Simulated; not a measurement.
# Se8KCr5, r2SCAN: a self-consistent calculation at fixed positions

Program: an electronic-structure code (development build), plane waves with its own PAW datasets. The cell is a known structure type with other elements put in, at an estimated volume. It was generated, and needn't be a real material.

## Input

Lengths are in Å, energies in eV and positions fractional. Keys for the starting density, mixing and convergence are left out.

```yaml
crystal:
  lattice:
    - [0.0, 3.545084, 0.0]
    - [9.157963, -1.772542, 0.0]
    - [2.261234, 0.0, -8.594878]
  atoms:
    - { symbol: Se, position: [0.2391, 0.4782, 0.8451] }
    - { symbol: Se, position: [0.7609, 0.5218, 0.1549] }
    - { symbol: K, position: [0.5, 0.0, 0.5] }
    - { symbol: Se, position: [0.1695, 0.339, 0.5131] }
    - { symbol: Se, position: [0.8305, 0.661, 0.4869] }
    - { symbol: Se, position: [0.0869, 0.1738, 0.1724] }
    - { symbol: Se, position: [0.9131, 0.8262, 0.8276] }
    - { symbol: Se, position: [0.5752, 0.1504, 0.8438] }
    - { symbol: Se, position: [0.4248, 0.8496, 0.1562] }
    - { symbol: Cr, position: [0.2949, 0.5898, 0.3354] }
    - { symbol: Cr, position: [0.7051, 0.4102, 0.6646] }
    - { symbol: Cr, position: [0.3422, 0.6844, 0.9823] }
    - { symbol: Cr, position: [0.6578, 0.3156, 0.0177] }
    - { symbol: Cr, position: [0.0, 0.0, 0.0] }
kpoints:
  mp_grid: { grid: [5, 2, 2], shift: [0.5, 0.0, 0.5] }
magnetization:
  spin_polarized: false
scf:
  occupations: { method: fermi_dirac }
  lower_state_search: "off"
hamiltonian:
  pseudopotentials: { kind: paw }
  xc: r2scan
basis:
  ecutwfc: 500
```

## Result

- Free energy: -62285.3411 eV per cell, -4448.9529 eV per atom (its zero depends on the PAW datasets)
- Energy extrapolated to zero smearing: -62284.9845 eV per cell
- Valence electrons: 207
- k-points at the start of the run: 10
- Spin: not polarised

Electrons near each atom are the smooth valence density's integral over a sphere (radii in Å: Se 1.40, K 1.40, Cr 1.40). The spheres may overlap, only waves up to 11 Å⁻¹ are summed, and the values aren't ionic charges.

| Atom | Electrons |
|---|---|
| Se 1 | 15.24 |
| Se 2 | 15.24 |
| K 3 | 7.81 |
| Se 4 | 15.21 |
| Se 5 | 15.21 |
| Se 6 | 15.20 |
| Se 7 | 15.20 |
| Se 8 | 15.27 |
| Se 9 | 15.27 |
| Cr 10 | 13.50 |
| Cr 11 | 13.50 |
| Cr 12 | 13.54 |
| Cr 13 | 13.54 |
| Cr 14 | 13.56 |

Long-wave Fourier components of the smooth valence density, as its integral over the cell times exp(-iG·r), in electrons:

| h k l | d, Å | Re | Im |
|---|---|---|---|
| 0 1 0 | 8.857 | -26.0 | 0.00 |
| 0 0 1 | 8.595 | 35.6 | 0.00 |
| 0 1 1 | 7.143 | 32.4 | 0.00 |
| 0 1 -1 | 5.507 | 9.65 | 0.00 |
| 0 2 0 | 4.428 | 2.39 | 0.00 |
| 0 2 1 | 4.421 | -23.2 | 0.00 |
| 0 1 2 | 4.322 | -14.0 | 0.00 |
| 0 0 2 | 4.297 | 20.4 | 0.00 |
| 0 2 -1 | 3.583 | 18.9 | 0.00 |
| 0 2 2 | 3.571 | 12.0 | 0.00 |
| 0 1 -2 | 3.530 | 14.6 | 0.00 |
| 1 0 0 | 3.476 | 0.05 | 0.00 |
| 1 -1 0 | 3.476 | 0.05 | 0.00 |
| 1 0 1 | 3.280 | -18.2 | 0.00 |

This state isn't known to be the ground state.
